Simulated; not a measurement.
# Cr6Os2, r2SCAN: a self-consistent calculation at fixed positions

Program: an electronic-structure code (development build), plane waves with its own PAW datasets. The cell is strained, with displaced atoms. It was generated, and needn't be a real material.

## Input

Lengths are in Å, energies in eV and positions fractional. Keys for the starting density, mixing and convergence are left out.

```yaml
crystal:
  lattice:
    - [4.559635, -0.066728, -0.066734]
    - [-0.066728, 4.683516, 0.008848]
    - [-0.066734, 0.008848, 4.741457]
  atoms:
    - { symbol: Cr, position: [0.258206, 0.986317, 0.503647], spin: 3.0 }
    - { symbol: Cr, position: [0.491329, 0.744967, 0.008835], spin: 3.0 }
    - { symbol: Cr, position: [0.744647, 0.011563, 0.499148], spin: 3.0 }
    - { symbol: Cr, position: [0.478257, 0.258031, 0.977089], spin: 3.0 }
    - { symbol: Cr, position: [0.995514, 0.507084, 0.732709], spin: 3.0 }
    - { symbol: Cr, position: [0.007038, 0.498705, 0.258691], spin: 3.0 }
    - { symbol: Os, position: [0.990726, 0.008219, 0.021431], spin: 2.0 }
    - { symbol: Os, position: [0.502608, 0.485783, 0.484134], spin: 2.0 }
kpoints:
  mp_grid: { grid: [4, 4, 4], shift: [0.0, 0.5, 0.5] }
magnetization:
  spin_polarized: true
scf:
  occupations: { method: fermi_dirac }
hamiltonian:
  pseudopotentials: { kind: paw }
  xc: r2scan
basis:
  ecutwfc: 500
```

## Result

- Free energy: -43089.7620 eV per cell, -5386.2202 eV per atom (its zero depends on the PAW datasets)
- Energy extrapolated to zero smearing: -43089.6247 eV per cell
- Valence electrons: 116
- k-points at the start of the run: 32
- Spin: collinear
- Total spin moment of the cell: about -0.1 μB

Electrons near each atom are the smooth valence density's integral over a sphere (radii in Å: Cr 1.40, Os 1.40). The spheres may overlap, only waves up to 11 Å⁻¹ are summed, and the values aren't ionic charges. The spin moments are the program's own, from other spheres that don't overlap.

| Atom | Electrons | Spin moment, μB |
|---|---|---|
| Cr 1 | 13.95 | -1.47 |
| Cr 2 | 13.86 | 1.47 |
| Cr 3 | 13.96 | 1.10 |
| Cr 4 | 13.93 | -1.44 |
| Cr 5 | 13.86 | 1.43 |
| Cr 6 | 13.99 | -1.17 |
| Os 7 | 15.19 | 0.01 |
| Os 8 | 15.31 | 0.00 |

Long-wave Fourier components of the smooth valence density, as the integral over the cell of the density times exp(-iG·r), in electrons:

| h k l | d, Å | Re | Im |
|---|---|---|---|
| 0 0 1 | 4.740 | -2.11 | -1.77 |
| 0 1 0 | 4.682 | -0.99 | -1.18 |
| 1 0 0 | 4.557 | -0.89 | -1.47 |
| 0 1 1 | 3.336 | 2.03 | 0.12 |
| 1 0 -1 | 3.333 | -0.50 | -0.23 |
| 0 1 -1 | 3.326 | -0.57 | 0.48 |
| 1 -1 0 | 3.314 | -0.87 | 0.05 |
| 1 0 1 | 3.239 | -1.02 | -2.74 |
| 1 1 0 | 3.220 | 0.53 | 1.29 |
| 1 -1 -1 | 2.746 | 1.90 | 3.67 |
| 1 -1 1 | 2.687 | 8.00 | 0.36 |
| 1 1 -1 | 2.686 | 2.05 | 1.36 |
| 1 1 1 | 2.641 | -0.41 | -2.58 |
| 0 0 2 | 2.370 | 28.7 | -0.22 |

This state isn't known to be the ground state.
